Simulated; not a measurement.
# Sr2Co2O6, r2SCAN +U: a self-consistent calculation at fixed positions

Program: an electronic-structure code (development build), plane waves with its own PAW datasets. The cell matches entry 1551939 of the Crystallography Open Database, at 0.975 times its volume per atom.

## Input

Lengths are in Å, energies in eV and positions fractional. Keys for the starting density, mixing and convergence are left out.

```yaml
crystal:
  lattice:
    - [3.79629138, 0.0, 0.0]
    - [0.0, 7.59258276, 0.0]
    - [0.0, 0.0, 3.79629138]
  atoms:
    - { symbol: Sr, position: [0.0, 0.0, 0.0] }
    - { symbol: Sr, position: [0.0, 0.5, 0.0] }
    - { symbol: Co, position: [0.5, 0.25, 0.5], spin: 3.0 }
    - { symbol: Co, position: [0.5, 0.75, 0.5], spin: 3.0 }
    - { symbol: O, position: [0.5, 0.25, 0.0] }
    - { symbol: O, position: [0.5, 0.75, 0.0] }
    - { symbol: O, position: [0.0, 0.25, 0.5] }
    - { symbol: O, position: [0.0, 0.75, 0.5] }
    - { symbol: O, position: [0.5, 0.0, 0.5] }
    - { symbol: O, position: [0.5, 0.5, 0.5] }
kpoints:
  mp_grid: { grid: [5, 3, 5], shift: [0.0, 0.0, 0.0] }
magnetization:
  spin_polarized: true
scf:
  occupations: { method: methfessel_paxton, width: 0.0382 }
hamiltonian:
  pseudopotentials: { kind: paw }
  xc: r2scan
  hubbard:
    projectors: all-electron-ortho-atomic
    sites: [{ species: Co, l: d, u_eff: 6.4 }]
basis:
  ecutwfc: 500
```

## Result

- Free energy: -20782.2743 eV per cell, -2078.2274 eV per atom (its zero depends on the PAW datasets)
- Energy extrapolated to zero smearing: -20782.2741 eV per cell
- Valence electrons: 90
- k-points at the start of the run: 38 (the crystal's symmetry wasn't imposed)
- Spin: collinear
- Total spin moment of the cell: about 2.0 μB

Electrons near each atom are the smooth valence density's integral over a sphere (radii in Å: Sr 1.40, Co 1.39, O 0.95). The spheres may overlap, only waves up to 11 Å⁻¹ are summed, and the values aren't ionic charges. The spin moments are the program's own, from other spheres that don't overlap.

| Atom | Electrons | Spin moment, μB |
|---|---|---|
| Sr 1 | 8.12 | 0.01 |
| Sr 2 | 8.12 | 0.01 |
| Co 3 | 17.78 | 2.07 |
| Co 4 | 17.78 | 2.07 |
| O 5 | 5.69 | -0.40 |
| O 6 | 5.69 | -0.40 |
| O 7 | 5.69 | -0.40 |
| O 8 | 5.69 | -0.40 |
| O 9 | 5.69 | -0.39 |
| O 10 | 5.69 | -0.39 |

Long-wave Fourier components of the smooth valence density, as its integral over the cell times exp(-iG·r), in electrons:

| h k l | d, Å | Re | Im |
|---|---|---|---|
| 0 0 1 | 3.796 | -25.5 | 0.00 |
| 0 2 0 | 3.796 | -25.5 | 0.00 |
| 1 0 0 | 3.796 | -25.5 | 0.00 |
| 1 1 0 | 3.396 | 0.00 | -0.02 |
| 1 -1 0 | 3.396 | 0.00 | -0.02 |
| 0 2 1 | 2.684 | 23.0 | 0.00 |
| 0 2 -1 | 2.684 | 22.9 | 0.00 |
| 1 0 1 | 2.684 | 23.0 | 0.00 |
| 1 0 -1 | 2.684 | 23.0 | 0.00 |
| 1 2 0 | 2.684 | 23.0 | 0.00 |
| 1 -2 0 | 2.684 | 23.0 | 0.00 |
| 1 1 1 | 2.531 | 0.00 | 0.06 |
| 1 1 -1 | 2.531 | 0.00 | -0.04 |
| 1 -1 1 | 2.531 | 0.00 | -0.04 |

This state isn't known to be the ground state.
